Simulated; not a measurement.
# In10Ti4, revPBE: a self-consistent calculation at fixed positions

Program: an electronic-structure code (development build), plane waves with its own PAW datasets. The cell matches entry 7222709 of the Crystallography Open Database, at 1.022 times its volume per atom.

## Input

Lengths are in Å, energies in eV and positions fractional. Keys for the starting density, mixing and convergence are left out.

```yaml
crystal:
  lattice:
    - [10.07459829, 0.0, 0.0]
    - [0.0, 10.07459829, 0.0]
    - [0.0, 0.0, 3.01900568]
  atoms:
    - { symbol: In, position: [0.0, 0.5, 0.0] }
    - { symbol: In, position: [0.5, 0.0, 0.0] }
    - { symbol: Ti, position: [0.17917, 0.67917, 0.5] }
    - { symbol: Ti, position: [0.32083, 0.17917, 0.5] }
    - { symbol: Ti, position: [0.82083, 0.32083, 0.5] }
    - { symbol: Ti, position: [0.67917, 0.82083, 0.5] }
    - { symbol: In, position: [0.06336, 0.20674, 0.0] }
    - { symbol: In, position: [0.79326, 0.06336, 0.0] }
    - { symbol: In, position: [0.93664, 0.79326, 0.0] }
    - { symbol: In, position: [0.20674, 0.93664, 0.0] }
    - { symbol: In, position: [0.56336, 0.29326, 0.0] }
    - { symbol: In, position: [0.29326, 0.43664, 0.0] }
    - { symbol: In, position: [0.43664, 0.70674, 0.0] }
    - { symbol: In, position: [0.70674, 0.56336, 0.0] }
kpoints:
  mp_grid: { grid: [2, 2, 6], shift: [0.5, 0.5, 0.0] }
magnetization:
  spin_polarized: false
scf:
  occupations: { method: fermi_dirac }
  lower_state_search: "off"
hamiltonian:
  pseudopotentials: { kind: paw }
  xc: revpbe
basis:
  ecutwfc: 420
```

## Result

- Free energy: -66051.3066 eV per cell, -4717.9505 eV per atom (its zero depends on the PAW datasets)
- Energy extrapolated to zero smearing: -66051.1416 eV per cell
- Valence electrons: 178
- k-points at the start of the run: 4
- Spin: not polarised

Electrons near each atom are the smooth valence density's integral over a sphere (radii in Å: In 1.40, Ti 1.40). The spheres may overlap, only waves up to 11 Å⁻¹ are summed, and the values aren't ionic charges.

| Atom | Electrons |
|---|---|
| In 1 | 11.61 |
| In 2 | 11.61 |
| Ti 3 | 10.74 |
| Ti 4 | 10.74 |
| Ti 5 | 10.74 |
| Ti 6 | 10.74 |
| In 7 | 11.53 |
| In 8 | 11.53 |
| In 9 | 11.53 |
| In 10 | 11.53 |
| In 11 | 11.53 |
| In 12 | 11.53 |
| In 13 | 11.53 |
| In 14 | 11.53 |

Long-wave Fourier components of the smooth valence density, as its integral over the cell times exp(-iG·r), in electrons:

| h k l | d, Å | Re | Im |
|---|---|---|---|
| 1 1 0 | 7.124 | -8.28 | 0.00 |
| 1 -1 0 | 7.124 | -8.28 | 0.00 |
| 0 2 0 | 5.037 | -10.4 | 0.00 |
| 2 0 0 | 5.037 | -10.4 | 0.00 |
| 1 2 0 | 4.505 | -6.92 | 0.00 |
| 1 -2 0 | 4.505 | 6.92 | 0.00 |
| 2 1 0 | 4.505 | 6.92 | 0.00 |
| 2 -1 0 | 4.505 | -6.92 | 0.00 |
| 2 2 0 | 3.562 | -11.1 | 0.00 |
| 2 -2 0 | 3.562 | -11.1 | 0.00 |
| 1 3 0 | 3.186 | -21.4 | 0.00 |
| 1 -3 0 | 3.186 | -21.4 | 0.00 |
| 3 1 0 | 3.186 | -21.4 | 0.00 |
| 3 -1 0 | 3.186 | -21.4 | 0.00 |

This state isn't known to be the ground state.
